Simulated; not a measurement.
# CeSi2Fe2, PBE0: a self-consistent calculation at fixed positions

Program: an electronic-structure code (development build), plane waves with its own PAW datasets. The cell is a known structure type with other elements put in, at an estimated volume. It was generated, and needn't be a real material.

## Input

Lengths are in Å, energies in eV and positions fractional. Keys for the starting density, mixing and convergence are left out.

```yaml
crystal:
  lattice:
    - [0.0, 4.016164, 0.0]
    - [4.016164, 0.0, 0.0]
    - [2.008082, 2.008082, -5.006971]
  atoms:
    - { symbol: Ce, position: [0.0, 0.0, 0.0] }
    - { symbol: Si, position: [0.3648, 0.3648, 0.2704] }
    - { symbol: Si, position: [0.6352, 0.6352, 0.7296] }
    - { symbol: Fe, position: [0.75, 0.25, 0.5] }
    - { symbol: Fe, position: [0.25, 0.75, 0.5] }
kpoints:
  mp_grid: { grid: [3, 3, 2], shift: [0, 0, 0] }
magnetization:
  spin_polarized: false
scf:
  occupations: { method: gaussian, width: 0.1237 }
hamiltonian:
  pseudopotentials: { kind: paw }
  xc: pbe0
basis:
  ecutwfc: 420
```

## Result

The hybrid ran on the mesh above. Its free energy and density were then corrected to a 5×5×4 mesh, by adding the change that a PBE run showed between the two meshes.

- Free energy: -16809.0249 eV per cell, -3361.8050 eV per atom (its zero depends on the PAW datasets)
- Valence electrons: 52
- k-points at the start of the run: 8
- Spin: not polarised

Electrons near each atom are the smooth valence density's integral over a sphere (radii in Å: Ce 1.40, Si 1.40, Fe 1.40). The spheres may overlap, only waves up to 11 Å⁻¹ are summed, and the values aren't ionic charges.

| Atom | Electrons |
|---|---|
| Ce 1 | 9.17 |
| Si 2 | 3.75 |
| Si 3 | 3.75 |
| Fe 4 | 16.10 |
| Fe 5 | 16.10 |

Long-wave Fourier components of the smooth valence density, as its integral over the cell times exp(-iG·r), in electrons:

| h k l | d, Å | Re | Im |
|---|---|---|---|
| 0 0 1 | 5.007 | -20.8 | 0.00 |
| 0 1 0 | 3.728 | 3.80 | 0.00 |
| 0 1 1 | 3.728 | 3.81 | 0.00 |
| 1 0 0 | 3.728 | 3.80 | 0.00 |
| 1 0 1 | 3.728 | 3.81 | 0.00 |
| 1 1 1 | 2.840 | -16.5 | 0.00 |
| 1 -1 0 | 2.840 | -16.5 | 0.00 |
| 0 1 2 | 2.567 | 4.18 | 0.00 |
| 0 1 -1 | 2.567 | 4.17 | 0.00 |
| 1 0 2 | 2.567 | 4.18 | 0.00 |
| 1 0 -1 | 2.567 | 4.17 | 0.00 |
| 0 0 2 | 2.503 | 22.1 | 0.00 |
| 1 1 0 | 2.470 | 22.8 | 0.00 |
| 1 1 2 | 2.470 | 22.8 | 0.00 |

This state isn't known to be the ground state.
